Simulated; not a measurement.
# Sr2N4H8, PBE: a self-consistent calculation at fixed positions

Program: an electronic-structure code (development build), plane waves with its own PAW datasets. The cell matches entry 1535849 of the Crystallography Open Database, at 0.991 times its volume per atom.

## Input

Lengths are in Å, energies in eV and positions fractional. Keys for the starting density, mixing and convergence are left out.

```yaml
crystal:
  lattice:
    - [0.0, 5.435224, 0.0]
    - [5.435224, 0.0, 0.0]
    - [2.717612, 2.717612, -5.439213]
  atoms:
    - { symbol: Sr, position: [0.0, 0.0, 0.0] }
    - { symbol: Sr, position: [0.75, 0.25, 0.5] }
    - { symbol: "N", position: [0.24, 0.24, 0.52] }
    - { symbol: "N", position: [0.99, 0.49, 0.02] }
    - { symbol: "N", position: [0.51, 0.01, 0.98] }
    - { symbol: "N", position: [0.76, 0.76, 0.48] }
    - { symbol: H, position: [0.86, 0.7, 0.6] }
    - { symbol: H, position: [0.45, 0.79, 0.1] }
    - { symbol: H, position: [0.54, 0.7, 0.6] }
    - { symbol: H, position: [0.45, 0.11, 0.1] }
    - { symbol: H, position: [0.89, 0.55, 0.9] }
    - { symbol: H, position: [0.3, 0.14, 0.4] }
    - { symbol: H, position: [0.21, 0.55, 0.9] }
    - { symbol: H, position: [0.3, 0.46, 0.4] }
kpoints:
  mp_grid: { grid: [4, 4, 4], shift: [0.0, 0.0, 0.0] }
magnetization:
  spin_polarized: false
scf:
  occupations: { method: fermi_dirac }
  lower_state_search: "off"
hamiltonian:
  pseudopotentials: { kind: paw }
  xc: pbe
basis:
  ecutwfc: 420
```

## Result

- Free energy: -8758.8681 eV per cell, -625.6334 eV per atom (its zero depends on the PAW datasets)
- Energy extrapolated to zero smearing: -8758.8681 eV per cell
- Valence electrons: 48
- k-points at the start of the run: 13
- Spin: not polarised

Electrons near each atom are the smooth valence density's integral over a sphere (radii in Å: Sr 1.40, N 1.02, H 0.66). The spheres may overlap, only waves up to 11 Å⁻¹ are summed, and the values aren't ionic charges.

| Atom | Electrons |
|---|---|
| Sr 1 | 8.07 |
| Sr 2 | 8.07 |
| N 3 | 5.11 |
| N 4 | 5.11 |
| N 5 | 5.11 |
| N 6 | 5.11 |
| H 7 | 0.86 |
| H 8 | 0.86 |
| H 9 | 0.86 |
| H 10 | 0.86 |
| H 11 | 0.86 |
| H 12 | 0.86 |
| H 13 | 0.86 |
| H 14 | 0.86 |

Long-wave Fourier components of the smooth valence density, as its integral over the cell times exp(-iG·r), in electrons:

| h k l | d, Å | Re | Im |
|---|---|---|---|
| 0 1 0 | 4.862 | 6.35 | -6.35 |
| 0 1 1 | 4.862 | 6.35 | 6.35 |
| 1 0 0 | 4.862 | 6.35 | 6.35 |
| 1 0 1 | 4.862 | 6.35 | -6.35 |
| 1 1 0 | 3.139 | -6.82 | 0.00 |
| 1 1 2 | 3.139 | -6.82 | 0.00 |
| 1 -1 1 | 3.139 | -6.82 | 0.00 |
| 1 -1 -1 | 3.139 | -6.82 | 0.00 |
| 0 1 2 | 3.017 | 4.47 | -4.47 |
| 0 1 -1 | 3.017 | 4.47 | 4.47 |
| 1 0 2 | 3.017 | 4.47 | 4.47 |
| 1 0 -1 | 3.017 | 4.47 | -4.47 |
| 0 0 2 | 2.720 | 22.1 | 0.00 |
| 0 2 1 | 2.718 | 22.4 | 0.00 |

This state isn't known to be the ground state.
